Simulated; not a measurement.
# Y4O8Ti2, a composed functional: a self-consistent calculation at fixed positions

Program: an electronic-structure code (development build), plane waves with its own PAW datasets. The cell is a known structure type with other elements put in, at an estimated volume. It was generated, and needn't be a real material.

## Input

Lengths are in Å, energies in eV and positions fractional. Keys for the starting density, mixing and convergence are left out.

```yaml
crystal:
  lattice:
    - [5.448065, 3.325928, 0.0]
    - [5.448065, -3.325928, 0.0]
    - [0.056475, 0.0, -5.579046]
  atoms:
    - { symbol: "Y", position: [0.652, 0.946, 0.754] }
    - { symbol: "Y", position: [0.054, 0.348, 0.746] }
    - { symbol: "Y", position: [0.348, 0.054, 0.246] }
    - { symbol: "Y", position: [0.946, 0.652, 0.254] }
    - { symbol: O, position: [0.2683, 0.9843, 0.8779] }
    - { symbol: O, position: [0.0157, 0.7317, 0.6221] }
    - { symbol: O, position: [0.7317, 0.0157, 0.1221] }
    - { symbol: O, position: [0.9843, 0.2683, 0.3779] }
    - { symbol: Ti, position: [0.32837, 0.67163, 0.75] }
    - { symbol: Ti, position: [0.67163, 0.32837, 0.25] }
    - { symbol: O, position: [0.4929, 0.2925, 0.5585] }
    - { symbol: O, position: [0.7075, 0.5071, 0.9415] }
    - { symbol: O, position: [0.5071, 0.7075, 0.4415] }
    - { symbol: O, position: [0.2925, 0.4929, 0.0585] }
kpoints:
  mp_grid: { grid: [3, 3, 3], shift: [0.0, 0.0, 0.0] }
magnetization:
  spin_polarized: false
scf:
  occupations: { method: fermi_dirac, width: 0.0462 }
  lower_state_search: "off"
hamiltonian:
  pseudopotentials: { kind: paw }
  xc:
    exchange: { pbe: { weight: 1.0, kappa: 1.252, mu: 0.227 } }
    correlation: lyp
basis:
  ecutwfc: 420
```

## Result

- Free energy: -25022.0824 eV per cell, -1787.2916 eV per atom (its zero depends on the PAW datasets)
- Energy extrapolated to zero smearing: -25022.0444 eV per cell
- Valence electrons: 116
- k-points at the start of the run: 10
- Spin: not polarised

Electrons near each atom are the smooth valence density's integral over a sphere (radii in Å: Y 1.40, O 0.95, Ti 1.40). The spheres may overlap, only waves up to 11 Å⁻¹ are summed, and the values aren't ionic charges.

| Atom | Electrons |
|---|---|
| Y 1 | 9.09 |
| Y 2 | 9.09 |
| Y 3 | 9.09 |
| Y 4 | 9.09 |
| O 5 | 5.76 |
| O 6 | 5.76 |
| O 7 | 5.76 |
| O 8 | 5.76 |
| Ti 9 | 11.14 |
| Ti 10 | 11.14 |
| O 11 | 5.65 |
| O 12 | 5.65 |
| O 13 | 5.65 |
| O 14 | 5.65 |

Long-wave Fourier components of the smooth valence density, as its integral over the cell times exp(-iG·r), in electrons:

| h k l | d, Å | Re | Im |
|---|---|---|---|
| 0 1 0 | 5.677 | -7.70 | 0.00 |
| 1 0 0 | 5.677 | -7.70 | 0.00 |
| 1 1 0 | 5.448 | -2.84 | 0.00 |
| 0 1 1 | 3.990 | -11.5 | 0.00 |
| 1 0 1 | 3.990 | 11.5 | 0.00 |
| 0 1 -1 | 3.969 | 14.8 | 0.00 |
| 1 0 -1 | 3.969 | -14.8 | 0.00 |
| 1 -1 0 | 3.326 | -13.3 | 0.00 |
| 1 2 0 | 3.188 | -20.0 | 0.00 |
| 2 1 0 | 3.188 | -20.0 | 0.00 |
| 1 -1 1 | 2.857 | -12.9 | 0.00 |
| 1 -1 -1 | 2.857 | 12.9 | 0.00 |
| 0 2 0 | 2.839 | -1.94 | 0.00 |
| 2 0 0 | 2.839 | -1.94 | 0.00 |

This state isn't known to be the ground state.
